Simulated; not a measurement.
# Be16C8, r2SCAN: a self-consistent calculation at fixed positions

Program: an electronic-structure code (development build), plane waves with its own PAW datasets. The cell is disordered. It was generated, and needn't be a real material.

## Input

Lengths are in Å, energies in eV and positions fractional. Keys for the starting density, mixing and convergence are left out.

```yaml
crystal:
  lattice:
    - [4.760018, 0.022086, -0.217052]
    - [-0.64342, 6.30885, 0.917956]
    - [-0.791451, -0.781534, 6.080583]
  atoms:
    - { symbol: Be, position: [0.908991, 0.55976, 0.058265] }
    - { symbol: Be, position: [0.466394, 0.520262, 0.741793] }
    - { symbol: Be, position: [0.292633, 0.988879, 0.718498] }
    - { symbol: Be, position: [0.892294, 0.580336, 0.413689] }
    - { symbol: Be, position: [0.163433, 0.097812, 0.171407] }
    - { symbol: Be, position: [0.517149, 0.692231, 0.462584] }
    - { symbol: Be, position: [0.438148, 0.692309, 0.119167] }
    - { symbol: Be, position: [0.818899, 0.329346, 0.59825] }
    - { symbol: Be, position: [0.157711, 0.798967, 0.287718] }
    - { symbol: Be, position: [0.071922, 0.152378, 0.466844] }
    - { symbol: Be, position: [0.266688, 0.400744, 0.079877] }
    - { symbol: Be, position: [0.913637, 0.242391, 0.925791] }
    - { symbol: Be, position: [0.092186, 0.841852, 0.949657] }
    - { symbol: Be, position: [0.722923, 0.96753, 0.792985] }
    - { symbol: Be, position: [0.682669, 0.981878, 0.357803] }
    - { symbol: Be, position: [0.490075, 0.007003, 0.038478] }
    - { symbol: C, position: [0.810446, 0.699034, 0.721681] }
    - { symbol: C, position: [0.079396, 0.526989, 0.793439] }
    - { symbol: C, position: [0.79578, 0.834636, 0.115726] }
    - { symbol: C, position: [0.193978, 0.276446, 0.749328] }
    - { symbol: C, position: [0.544218, 0.230088, 0.759962] }
    - { symbol: C, position: [0.987575, 0.855187, 0.533509] }
    - { symbol: C, position: [0.458432, 0.233243, 0.412668] }
    - { symbol: C, position: [0.606111, 0.301735, 0.047419] }
kpoints:
  mp_grid: { grid: [4, 3, 3], shift: [0.0, 0.5, 0.0] }
magnetization:
  spin_polarized: false
scf:
  occupations: { method: fermi_dirac }
  lower_state_search: "off"
hamiltonian:
  pseudopotentials: { kind: paw }
  xc: r2scan
basis:
  ecutwfc: 500
```

## Result

- Free energy: -3479.2418 eV per cell, -144.9684 eV per atom (its zero depends on the PAW datasets)
- Energy extrapolated to zero smearing: -3479.1411 eV per cell
- Valence electrons: 64
- k-points at the start of the run: 19
- Spin: not polarised

Electrons near each atom are the smooth valence density's integral over a sphere (radii in Å: Be 1.31, C 1.06). The spheres may overlap, only waves up to 11 Å⁻¹ are summed, and the values aren't ionic charges.

| Atom | Electrons |
|---|---|
| Be 1 | 2.54 |
| Be 2 | 2.52 |
| Be 3 | 2.87 |
| Be 4 | 2.27 |
| Be 5 | 2.47 |
| Be 6 | 2.33 |
| Be 7 | 2.53 |
| Be 8 | 2.94 |
| Be 9 | 2.85 |
| Be 10 | 2.70 |
| Be 11 | 2.65 |
| Be 12 | 3.19 |
| Be 13 | 2.91 |
| Be 14 | 2.58 |
| Be 15 | 2.52 |
| Be 16 | 2.87 |
| C 17 | 3.91 |
| C 18 | 3.89 |
| C 19 | 3.89 |
| C 20 | 3.98 |
| C 21 | 4.04 |
| C 22 | 3.90 |
| C 23 | 3.52 |
| C 24 | 3.77 |

Long-wave Fourier components of the smooth valence density, as the integral over the cell of the density times exp(-iG·r), in electrons:

| h k l | d, Å | Re | Im |
|---|---|---|---|
| 0 1 0 | 6.374 | 0.82 | -2.37 |
| 0 0 1 | 6.088 | 2.18 | 7.49 |
| 1 0 0 | 4.670 | 1.63 | 2.82 |
| 0 1 1 | 4.428 | 1.38 | -5.28 |
| 0 1 -1 | 4.377 | -5.29 | 3.12 |
| 1 0 -1 | 4.056 | -2.63 | -1.74 |
| 1 -1 0 | 3.958 | 4.12 | -7.93 |
| 1 1 0 | 3.601 | -5.65 | 9.35 |
| 1 -1 -1 | 3.577 | -3.36 | 2.98 |
| 1 0 1 | 3.432 | -0.28 | 4.36 |
| 1 1 -1 | 3.285 | 0.66 | 4.49 |
| 0 2 0 | 3.187 | -9.32 | 3.04 |
| 1 -1 1 | 3.109 | -1.93 | 1.75 |
| 0 0 2 | 3.044 | -2.11 | -1.94 |

This state isn't known to be the ground state.
